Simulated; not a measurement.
# F2, a composed functional: a self-consistent calculation at fixed positions

Program: an electronic-structure code (development build), plane waves with its own PAW datasets. The system is an isolated atom, molecule or cluster in a periodic box.

## Input

Lengths are in Å, energies in eV and positions fractional. Keys for the starting density, mixing and convergence are left out.

```yaml
crystal:
  lattice:
    - [9.255393, 0.0, 0.0]
    - [0.0, 10.594876, 0.0]
    - [0.0, 0.0, 11.04769]
  atoms:
    - { symbol: F, position: [0.255045, 0.849731, 0.988925] }
    - { symbol: F, position: [0.222839, 0.724157, 0.933085] }
kpoints:
  mp_grid: { grid: [1, 1, 1], shift: [0.0, 0.0, 0.0] }
magnetization:
  spin_polarized: false
scf:
  occupations: { method: fermi_dirac }
  lower_state_search: "off"
hamiltonian:
  pseudopotentials: { kind: paw }
  xc: { exchange: r2scan, correlation: pbesol }
basis:
  ecutwfc: 500
```

## Result

- Free energy: -1616.4286 eV per cell, -808.2143 eV per atom (its zero depends on the PAW datasets)
- Energy extrapolated to zero smearing: -1616.4286 eV per cell
- Valence electrons: 14
- k-points at the start of the run: 1
- Spin: not polarised

Electrons near each atom are the smooth valence density's integral over a sphere (radii in Å: F 0.96). The spheres may overlap, only waves up to 11 Å⁻¹ are summed, and the values aren't ionic charges.

| Atom | Electrons |
|---|---|
| F 1 | 6.51 |
| F 2 | 6.51 |

Long-wave Fourier components of the smooth valence density, as its integral over the cell times exp(-iG·r), in electrons:

| h k l | d, Å | Re | Im |
|---|---|---|---|
| 0 0 1 | 11.048 | 13.1 | 3.27 |
| 0 1 0 | 10.595 | 2.91 | 12.3 |
| 1 0 0 | 9.255 | 0.94 | -13.4 |
| 0 1 1 | 7.647 | -0.14 | 11.3 |
| 0 1 -1 | 7.647 | 5.99 | 11.6 |
| 1 0 1 | 7.095 | 3.95 | -12.1 |
| 1 0 -1 | 7.095 | -2.31 | -13.0 |
| 1 1 0 | 6.970 | 11.5 | -1.89 |
| 1 -1 0 | 6.970 | -12.1 | -3.76 |
| 1 1 1 | 5.895 | 10.2 | 0.84 |
| 1 1 -1 | 5.895 | 11.3 | -4.87 |
| 1 -1 1 | 5.895 | -11.0 | -6.68 |
| 1 -1 -1 | 5.895 | -11.6 | -0.66 |
| 0 0 2 | 5.524 | 10.6 | 5.67 |

This state isn't known to be the ground state.
